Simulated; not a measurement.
# B3La3Pt6, r2SCAN: a self-consistent calculation at fixed positions

Program: an electronic-structure code (development build), plane waves with its own PAW datasets. The cell matches entry 1511208 of the Crystallography Open Database, at 0.982 times its volume per atom.

## Input

Lengths are in Å, energies in eV and positions fractional. Keys for the starting density, mixing and convergence are left out.

```yaml
crystal:
  lattice:
    - [5.489677, 0.0, 0.0]
    - [-2.744838, 4.754204, 0.0]
    - [0.0, 0.0, 7.851286]
  atoms:
    - { symbol: B, position: [0.5, 0.0, 0.5] }
    - { symbol: B, position: [0.5, 0.5, 0.83333] }
    - { symbol: B, position: [0.0, 0.5, 0.16667] }
    - { symbol: La, position: [0.5, 0.0, 0.0] }
    - { symbol: La, position: [0.5, 0.5, 0.33333] }
    - { symbol: La, position: [0.0, 0.5, 0.66667] }
    - { symbol: Pt, position: [0.1516, 0.3032, 0.0] }
    - { symbol: Pt, position: [0.8484, 0.1516, 0.33333] }
    - { symbol: Pt, position: [0.6968, 0.8484, 0.66667] }
    - { symbol: Pt, position: [0.8484, 0.6968, 0.0] }
    - { symbol: Pt, position: [0.1516, 0.8484, 0.33333] }
    - { symbol: Pt, position: [0.3032, 0.1516, 0.66667] }
kpoints:
  mp_grid: { grid: [4, 4, 3], shift: [0.0, 0.0, 0.0] }
magnetization:
  spin_polarized: false
scf:
  occupations: { method: fermi_dirac }
  lower_state_search: "off"
hamiltonian:
  pseudopotentials: { kind: paw }
  xc: r2scan
basis:
  ecutwfc: 500
```

## Result

- Free energy: -94496.4420 eV per cell, -7874.7035 eV per atom (its zero depends on the PAW datasets)
- Energy extrapolated to zero smearing: -94496.3885 eV per cell
- Valence electrons: 150
- k-points at the start of the run: 8
- Spin: not polarised

Electrons near each atom are the smooth valence density's integral over a sphere (radii in Å: B 1.15, La 1.40, Pt 1.40). The spheres may overlap, only waves up to 11 Å⁻¹ are summed, and the values aren't ionic charges.

| Atom | Electrons |
|---|---|
| B 1 | 3.18 |
| B 2 | 3.18 |
| B 3 | 3.18 |
| La 4 | 8.27 |
| La 5 | 8.27 |
| La 6 | 8.27 |
| Pt 7 | 17.25 |
| Pt 8 | 17.25 |
| Pt 9 | 17.25 |
| Pt 10 | 17.25 |
| Pt 11 | 17.25 |
| Pt 12 | 17.25 |

Long-wave Fourier components of the smooth valence density, as its integral over the cell times exp(-iG·r), in electrons:

| h k l | d, Å | Re | Im |
|---|---|---|---|
| 1 0 0 | 4.754 | 15.0 | 0.00 |
| 0 1 0 | 4.754 | 15.0 | 0.00 |
| 1 -1 0 | 4.754 | 15.0 | 0.00 |
| 1 0 1 | 4.067 | 8.24 | -14.3 |
| 1 0 -1 | 4.067 | 8.24 | 14.3 |
| 0 1 1 | 4.067 | -16.5 | 0.00 |
| 0 1 -1 | 4.067 | -16.5 | 0.00 |
| 1 -1 1 | 4.067 | 8.24 | 14.3 |
| 1 -1 -1 | 4.067 | 8.24 | -14.3 |
| 1 0 2 | 3.027 | 4.57 | 7.92 |
| 1 0 -2 | 3.027 | 4.57 | -7.92 |
| 0 1 2 | 3.027 | -9.14 | 0.00 |
| 0 1 -2 | 3.027 | -9.14 | 0.00 |
| 1 -1 2 | 3.027 | 4.57 | -7.92 |

This state isn't known to be the ground state.
